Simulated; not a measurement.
# Ce4Hg4, PBE: a self-consistent calculation at fixed positions

Program: an electronic-structure code (development build), plane waves with its own PAW datasets. The cell is a slab in vacuum. It was generated, and needn't be a real material.

## Input

Lengths are in Å, energies in eV and positions fractional. Keys for the starting density, mixing and convergence are left out.

```yaml
crystal:
  lattice:
    - [8.284067, 0.0, 0.0]
    - [0.09405, 3.714549, 0.0]
    - [0.0, 0.0, 15.389674]
  atoms:
    - { symbol: Ce, position: [0.109775, 0.999816, 0.01886] }
    - { symbol: Ce, position: [0.474499, 0.022444, 0.137678] }
    - { symbol: Ce, position: [0.896921, 0.014773, 0.247239] }
    - { symbol: Ce, position: [0.240959, 0.004039, 0.372652] }
    - { symbol: Hg, position: [0.780483, 0.510777, 0.082752] }
    - { symbol: Hg, position: [0.165913, 0.519843, 0.188286] }
    - { symbol: Hg, position: [0.552923, 0.497628, 0.304566] }
    - { symbol: Hg, position: [0.944671, 0.514245, 0.410669] }
kpoints:
  mp_grid: { grid: [2, 5, 1], shift: [0.5, 0.5, 0.0] }
magnetization:
  spin_polarized: false
scf:
  occupations: { method: fermi_dirac }
  lower_state_search: "off"
hamiltonian:
  pseudopotentials: { kind: paw }
  xc: pbe
basis:
  ecutwfc: 420
```

## Result

- Free energy: -81554.8676 eV per cell, -10194.3585 eV per atom (its zero depends on the PAW datasets)
- Energy extrapolated to zero smearing: -81554.2242 eV per cell
- Valence electrons: 128
- k-points at the start of the run: 5
- Spin: not polarised

Electrons near each atom are the smooth valence density's integral over a sphere (radii in Å: Ce 1.40, Hg 1.40). The spheres may overlap, only waves up to 11 Å⁻¹ are summed, and the values aren't ionic charges.

| Atom | Electrons |
|---|---|
| Ce 1 | 9.32 |
| Ce 2 | 9.32 |
| Ce 3 | 9.37 |
| Ce 4 | 9.32 |
| Hg 5 | 18.60 |
| Hg 6 | 18.74 |
| Hg 7 | 18.58 |
| Hg 8 | 18.60 |

Long-wave Fourier components of the smooth valence density, as its integral over the cell times exp(-iG·r), in electrons:

| h k l | d, Å | Re | Im |
|---|---|---|---|
| 0 0 1 | 15.390 | 12.3 | -86.7 |
| 1 0 0 | 8.281 | 19.5 | 2.52 |
| 0 0 2 | 7.695 | -12.4 | -3.27 |
| 1 0 1 | 7.293 | -1.30 | -3.01 |
| 1 0 -1 | 7.293 | -1.41 | 7.01 |
| 1 0 2 | 5.637 | 17.5 | 9.84 |
| 1 0 -2 | 5.637 | 14.7 | 4.91 |
| 0 0 3 | 5.130 | 7.58 | -22.8 |
| 1 0 3 | 4.361 | 5.06 | -6.58 |
| 1 0 -3 | 4.361 | -18.8 | 23.7 |
| 2 0 0 | 4.141 | 4.99 | -6.25 |
| 2 0 1 | 3.998 | -25.5 | -15.1 |
| 2 0 -1 | 3.998 | -12.5 | -3.92 |
| 0 0 4 | 3.847 | -13.7 | -2.14 |

This state isn't known to be the ground state.
